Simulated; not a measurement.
# SnLiAlPd, a composed functional: a self-consistent calculation at fixed positions

Program: an electronic-structure code (development build), plane waves with its own PAW datasets. The cell is a known structure type with other elements put in, then strained and with its atoms displaced. It was generated, and needn't be a real material.

## Input

Lengths are in Å, energies in eV and positions fractional. Keys for the starting density, mixing and convergence are left out.

```yaml
crystal:
  lattice:
    - [-0.028339, 3.170598, 3.19728]
    - [3.151891, -0.082607, 3.251548]
    - [3.122425, 3.1954, -0.053141]
  atoms:
    - { symbol: Sn, position: [0.978166, 0.054404, 0.001214] }
    - { symbol: Li, position: [0.628122, 0.7433, 0.787337] }
    - { symbol: Al, position: [0.559105, 0.4506, 0.56483] }
    - { symbol: Pd, position: [0.260891, 0.159484, 0.240171] }
kpoints:
  mp_grid: { grid: [3, 3, 3], shift: [0, 0, 0] }
magnetization:
  spin_polarized: false
scf:
  occupations: { method: fermi_dirac }
hamiltonian:
  pseudopotentials: { kind: paw }
  xc:
    exchange: pbe
    correlation: pbe
    exx: { coeff: 0.142, omega: 0.135 }
basis:
  ecutwfc: 420
```

## Result

The hybrid ran on the mesh above. Its free energy and density were then corrected to a 5×5×5 mesh, by adding the change that a PBE run showed between the two meshes.

- Free energy: -13743.4894 eV per cell, -3435.8723 eV per atom (its zero depends on the PAW datasets)
- Valence electrons: 38
- k-points at the start of the run: 14
- Spin: not polarised

Electrons near each atom are the smooth valence density's integral over a sphere (radii in Å: Sn 1.40, Li 1.40, Al 1.40, Pd 1.40). The spheres may overlap, only waves up to 11 Å⁻¹ are summed, and the values aren't ionic charges.

| Atom | Electrons |
|---|---|
| Sn 1 | 12.56 |
| Li 2 | 3.17 |
| Al 3 | 2.09 |
| Pd 4 | 17.61 |

Long-wave Fourier components of the smooth valence density, as its integral over the cell times exp(-iG·r), in electrons:

| h k l | d, Å | Re | Im |
|---|---|---|---|
| 0 1 0 | 3.767 | 15.4 | -12.9 |
| 0 0 1 | 3.721 | 10.1 | -11.1 |
| 1 0 0 | 3.686 | 6.17 | -10.3 |
| 1 1 1 | 3.642 | 2.44 | 7.99 |
| 1 1 0 | 3.250 | -3.00 | -9.24 |
| 1 0 1 | 3.223 | -4.99 | -0.31 |
| 0 1 1 | 3.151 | -3.07 | -9.77 |
| 0 1 -1 | 2.327 | 15.4 | 2.76 |
| 1 -1 0 | 2.274 | 13.6 | -1.38 |
| 1 0 -1 | 2.262 | 15.4 | 1.06 |
| 1 2 1 | 2.262 | 10.1 | 5.58 |
| 2 1 1 | 2.251 | 13.9 | 5.20 |
| 1 1 2 | 2.233 | 14.1 | 4.30 |
| 1 2 0 | 1.974 | -0.73 | -0.20 |

This state isn't known to be the ground state.
